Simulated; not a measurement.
# Ir3Be3Tl3, a composed functional: a self-consistent calculation at fixed positions

Program: an electronic-structure code (development build), plane waves with its own PAW datasets. The cell is a known structure type with other elements put in, at an estimated volume. It was generated, and needn't be a real material.

## Input

Lengths are in Å, energies in eV and positions fractional. Keys for the starting density, mixing and convergence are left out.

```yaml
crystal:
  lattice:
    - [6.912402, 0.0, 0.0]
    - [-3.456201, 5.986316, 0.0]
    - [0.0, 0.0, 3.410485]
  atoms:
    - { symbol: Ir, position: [0.585, 0.0, 0.5] }
    - { symbol: Ir, position: [0.415, 0.415, 0.5] }
    - { symbol: Ir, position: [0.0, 0.585, 0.5] }
    - { symbol: Be, position: [0.0, 0.0, 0.5] }
    - { symbol: Tl, position: [0.245, 0.0, 0.0] }
    - { symbol: Tl, position: [0.755, 0.755, 0.0] }
    - { symbol: Tl, position: [0.0, 0.245, 0.0] }
    - { symbol: Be, position: [0.3333, 0.6667, 0.0] }
    - { symbol: Be, position: [0.6667, 0.3333, 0.0] }
kpoints:
  mp_grid: { grid: [2, 2, 3], shift: [0, 0, 0] }
magnetization:
  spin_polarized: false
scf:
  occupations: { method: fermi_dirac, width: 0.0617 }
hamiltonian:
  pseudopotentials: { kind: paw }
  xc:
    exchange: hjs_pbesol
    correlation: pbesol
    exx: { coeff: 0.213, omega: 0.245 }
basis:
  ecutwfc: 420
```

## Result

The hybrid ran on the mesh above. Its free energy and density were then corrected to a 3×3×5 mesh, by adding the change that a PBEsol run showed between the two meshes.

- Free energy: -69751.2879 eV per cell, -7750.1431 eV per atom (its zero depends on the PAW datasets)
- Valence electrons: 96
- k-points at the start of the run: 6
- Spin: not polarised

Electrons near each atom are the smooth valence density's integral over a sphere (radii in Å: Ir 1.40, Be 1.31, Tl 1.40). The spheres may overlap, only waves up to 11 Å⁻¹ are summed, and the values aren't ionic charges.

| Atom | Electrons |
|---|---|
| Ir 1 | 15.79 |
| Ir 2 | 15.79 |
| Ir 3 | 15.79 |
| Be 4 | 2.32 |
| Tl 5 | 11.54 |
| Tl 6 | 11.54 |
| Tl 7 | 11.54 |
| Be 8 | 1.68 |
| Be 9 | 1.68 |

Long-wave Fourier components of the smooth valence density, as its integral over the cell times exp(-iG·r), in electrons:

| h k l | d, Å | Re | Im |
|---|---|---|---|
| 0 1 0 | 5.986 | 0.84 | 0.00 |
| 1 0 0 | 5.986 | 0.84 | 0.00 |
| 1 -1 0 | 5.986 | 0.83 | 0.00 |
| 1 1 0 | 3.456 | -19.2 | 6.12 |
| 1 -2 0 | 3.456 | -19.2 | 6.12 |
| 2 -1 0 | 3.456 | -19.2 | -6.12 |
| 0 0 1 | 3.410 | -9.64 | 0.00 |
| 0 2 0 | 2.993 | 12.8 | 0.00 |
| 2 0 0 | 2.993 | 12.8 | 0.00 |
| 2 -2 0 | 2.993 | 12.8 | 0.00 |
| 0 1 1 | 2.963 | 13.4 | 0.00 |
| 0 1 -1 | 2.963 | 13.4 | 0.00 |
| 1 0 1 | 2.963 | 13.4 | 0.00 |
| 1 0 -1 | 2.963 | 13.4 | 0.00 |

This state isn't known to be the ground state.
